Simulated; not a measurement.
# O6CoReSr, a composed functional: a self-consistent calculation at fixed positions

Program: an electronic-structure code (development build), plane waves with its own PAW datasets. The cell is a crystal's, with a point defect. It was generated, and needn't be a real material.

## Input

Lengths are in Å, energies in eV and positions fractional. Keys for the starting density, mixing and convergence are left out.

```yaml
crystal:
  lattice:
    - [-0.001413, 5.525626, -0.00469]
    - [5.527313, -0.001413, 0.011203]
    - [2.754943, 2.765458, -3.945316]
  atoms:
    - { symbol: O, position: [0.234957, 0.313198, 0.957809] }
    - { symbol: O, position: [0.307708, 0.769607, 0.021124] }
    - { symbol: O, position: [0.804701, 0.708905, 0.955462] }
    - { symbol: O, position: [0.699509, 0.227974, 0.003124] }
    - { symbol: Co, position: [0.017984, 0.989089, 0.970203] }
    - { symbol: Re, position: [0.472641, 0.47272, 0.021744] }
    - { symbol: Sr, position: [0.785636, 0.233619, 0.507605] }
    - { symbol: O, position: [0.255455, 0.241784, 0.519711] }
    - { symbol: O, position: [0.741007, 0.726477, 0.508071] }
kpoints:
  mp_grid: { grid: [4, 4, 5], shift: [0.0, 0.0, 0.0] }
magnetization:
  spin_polarized: false
scf:
  occupations: { method: fermi_dirac, width: 0.0938 }
  lower_state_search: "off"
hamiltonian:
  pseudopotentials: { kind: paw }
  xc: { exchange: r2scan, correlation: pbesol }
basis:
  ecutwfc: 500
```

## Result

- Free energy: -23010.0674 eV per cell, -2556.6742 eV per atom (its zero depends on the PAW datasets)
- Energy extrapolated to zero smearing: -23010.0527 eV per cell
- Valence electrons: 78
- k-points at the start of the run: 42
- Spin: not polarised

Electrons near each atom are the smooth valence density's integral over a sphere (radii in Å: O 0.95, Co 1.39, Re 1.40, Sr 1.40). The spheres may overlap, only waves up to 11 Å⁻¹ are summed, and the values aren't ionic charges.

| Atom | Electrons |
|---|---|
| O 1 | 5.73 |
| O 2 | 5.72 |
| O 3 | 5.66 |
| O 4 | 5.73 |
| Co 5 | 16.84 |
| Re 6 | 14.46 |
| Sr 7 | 8.03 |
| O 8 | 5.76 |
| O 9 | 5.64 |

Long-wave Fourier components of the smooth valence density, as its integral over the cell times exp(-iG·r), in electrons:

| h k l | d, Å | Re | Im |
|---|---|---|---|
| 0 1 0 | 4.537 | 1.82 | -7.10 |
| 1 0 1 | 4.531 | 0.72 | -4.97 |
| 1 0 0 | 4.524 | 3.41 | 2.86 |
| 0 1 1 | 4.520 | 2.19 | 8.99 |
| 0 0 1 | 3.949 | 27.0 | 4.40 |
| 1 -1 0 | 3.909 | 26.6 | -1.65 |
| 1 1 1 | 3.907 | 26.0 | 3.66 |
| 1 -1 1 | 2.784 | 13.6 | 1.42 |
| 1 1 0 | 2.780 | 13.7 | 1.97 |
| 1 1 2 | 2.775 | 13.2 | -0.01 |
| 1 -1 -1 | 2.772 | 12.2 | -7.15 |
| 0 2 1 | 2.764 | 16.1 | 6.49 |
| 2 0 1 | 2.763 | 17.1 | -0.90 |
| 0 1 -1 | 2.380 | 3.02 | 1.00 |

This state isn't known to be the ground state.
